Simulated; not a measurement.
# Ni5La2B4, r2SCAN: a self-consistent calculation at fixed positions

Program: an electronic-structure code (development build), plane waves with its own PAW datasets. The cell is a slab in vacuum. It was generated, and needn't be a real material.

## Input

Lengths are in Å, energies in eV and positions fractional. Keys for the starting density, mixing and convergence are left out.

```yaml
crystal:
  lattice:
    - [5.568787, 0.0, 0.0]
    - [2.816938, -5.854645, 0.0]
    - [0.0, 0.0, 17.272219]
  atoms:
    - { symbol: Ni, position: [0.226207, 0.880317, 0.042706], spin: 2.0 }
    - { symbol: Ni, position: [0.566135, 0.243786, 0.163587], spin: -2.0 }
    - { symbol: Ni, position: [0.063457, 0.273372, 0.165657], spin: 2.0 }
    - { symbol: Ni, position: [0.752642, 0.880554, 0.051555], spin: -2.0 }
    - { symbol: La, position: [0.561103, 0.776493, 0.2012] }
    - { symbol: La, position: [0.776608, 0.332136, 0.011563] }
    - { symbol: B, position: [0.906851, 0.949636, 0.13691] }
    - { symbol: B, position: [0.347374, 0.203066, 0.074989] }
    - { symbol: B, position: [0.755004, 0.313621, 0.270528] }
    - { symbol: B, position: [0.935149, 0.998075, 0.233098] }
    - { symbol: Ni, position: [0.149507, 0.5607, 0.104249], spin: 2.0 }
kpoints:
  mp_grid: { grid: [4, 3, 1], shift: [0.0, 0.0, 0.0] }
magnetization:
  spin_polarized: true
scf:
  occupations: { method: methfessel_paxton, width: 0.0531 }
hamiltonian:
  pseudopotentials: { kind: paw }
  xc: r2scan
basis:
  ecutwfc: 500
```

## Result

- Free energy: -42376.0657 eV per cell, -3852.3696 eV per atom (its zero depends on the PAW datasets)
- Energy extrapolated to zero smearing: -42376.0663 eV per cell
- Valence electrons: 124
- k-points at the start of the run: 7
- Spin: collinear
- Total spin moment of the cell: about 0.5 μB

Electrons near each atom are the smooth valence density's integral over a sphere (radii in Å: Ni 1.38, La 1.40, B 1.15). The spheres may overlap, only waves up to 11 Å⁻¹ are summed, and the values aren't ionic charges. The spin moments are the program's own, from other spheres that don't overlap.

| Atom | Electrons | Spin moment, μB |
|---|---|---|
| Ni 1 | 17.37 | 0.30 |
| Ni 2 | 17.84 | -0.04 |
| Ni 3 | 17.55 | -0.12 |
| Ni 4 | 17.74 | 0.15 |
| La 5 | 8.07 | 0.01 |
| La 6 | 8.10 | 0.01 |
| B 7 | 3.05 | 0.00 |
| B 8 | 2.57 | 0.01 |
| B 9 | 2.29 | 0.01 |
| B 10 | 2.68 | 0.01 |
| Ni 11 | 17.63 | 0.03 |

Long-wave Fourier components of the smooth valence density, as its integral over the cell times exp(-iG·r), in electrons:

| h k l | d, Å | Re | Im |
|---|---|---|---|
| 0 0 1 | 17.272 | 84.6 | -72.3 |
| 0 0 2 | 8.636 | 14.2 | -78.3 |
| 0 1 0 | 5.855 | 9.06 | -6.98 |
| 0 0 3 | 5.757 | -18.6 | -38.6 |
| 0 1 1 | 5.545 | -4.69 | 3.62 |
| 0 1 -1 | 5.545 | 23.1 | 4.61 |
| 1 1 0 | 5.040 | 0.59 | 10.8 |
| 1 0 0 | 5.018 | 9.71 | -0.45 |
| 0 1 2 | 4.846 | 3.34 | 23.3 |
| 0 1 -2 | 4.846 | 18.4 | 24.4 |
| 1 1 1 | 4.838 | 7.98 | 14.1 |
| 1 1 -1 | 4.838 | -6.42 | 7.11 |
| 1 0 1 | 4.819 | 8.80 | -7.26 |
| 1 0 -1 | 4.819 | 9.94 | 0.03 |

This state isn't known to be the ground state.
